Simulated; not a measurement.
# TiMn3N, a composed functional: a self-consistent calculation at fixed positions

Program: an electronic-structure code (development build), plane waves with its own PAW datasets. The cell is a known structure type with other elements put in, at an estimated volume. It was generated, and needn't be a real material.

## Input

Lengths are in Å, energies in eV and positions fractional. Keys for the starting density, mixing and convergence are left out.

```yaml
crystal:
  lattice:
    - [3.94320414, 0.0, 0.0]
    - [0.0, 3.94320414, 0.0]
    - [0.0, 0.0, 3.94320414]
  atoms:
    - { symbol: Ti, position: [0.0, 0.0, 0.0], spin: 1.0 }
    - { symbol: Mn, position: [0.0, 0.5, 0.5], spin: 4.5 }
    - { symbol: Mn, position: [0.5, 0.0, 0.5], spin: 4.5 }
    - { symbol: Mn, position: [0.5, 0.5, 0.0], spin: 4.5 }
    - { symbol: "N", position: [0.5, 0.5, 0.5] }
kpoints:
  mp_grid: { grid: [5, 5, 5], shift: [0, 0, 0] }
magnetization:
  spin_polarized: true
scf:
  occupations: { method: cold, width: 0.0154 }
hamiltonian:
  pseudopotentials: { kind: paw }
  xc:
    exchange: hjs_pbesol
    correlation: pbesol
    exx: { coeff: 0.297, omega: 0.236 }
basis:
  ecutwfc: 420
```

## Result

- Free energy: -14498.1528 eV per cell, -2899.6306 eV per atom (its zero depends on the PAW datasets)
- Energy extrapolated to zero smearing: -14498.1528 eV per cell
- Valence electrons: 62
- k-points at the start of the run: 10
- Spin: collinear
- Total spin moment of the cell: about 8.0 μB

Electrons near each atom are the smooth valence density's integral over a sphere (radii in Å: Ti 1.40, Mn 1.40, N 1.02). The spheres may overlap, only waves up to 11 Å⁻¹ are summed, and the values aren't ionic charges. The spin moments are the program's own, from other spheres that don't overlap.

| Atom | Electrons | Spin moment, μB |
|---|---|---|
| Ti 1 | 10.99 | -1.79 |
| Mn 2 | 14.89 | 3.23 |
| Mn 3 | 14.89 | 3.23 |
| Mn 4 | 14.89 | 3.23 |
| N 5 | 5.20 | -0.15 |

Long-wave Fourier components of the smooth valence density, as its integral over the cell times exp(-iG·r), in electrons:

| h k l | d, Å | Re | Im |
|---|---|---|---|
| 0 0 1 | 3.943 | -7.08 | 0.00 |
| 0 1 0 | 3.943 | -7.08 | 0.00 |
| 1 0 0 | 3.943 | -7.08 | 0.00 |
| 0 1 1 | 2.788 | 0.10 | 0.00 |
| 0 1 -1 | 2.788 | 0.10 | 0.00 |
| 1 0 1 | 2.788 | 0.10 | 0.00 |
| 1 0 -1 | 2.788 | 0.10 | 0.00 |
| 1 1 0 | 2.788 | 0.10 | 0.00 |
| 1 -1 0 | 2.788 | 0.10 | 0.00 |
| 1 1 1 | 2.277 | 28.4 | 0.00 |
| 1 1 -1 | 2.277 | 28.4 | 0.00 |
| 1 -1 1 | 2.277 | 28.4 | 0.00 |
| 1 -1 -1 | 2.277 | 28.4 | 0.00 |
| 0 0 2 | 1.972 | 28.9 | 0.00 |

This state isn't known to be the ground state.
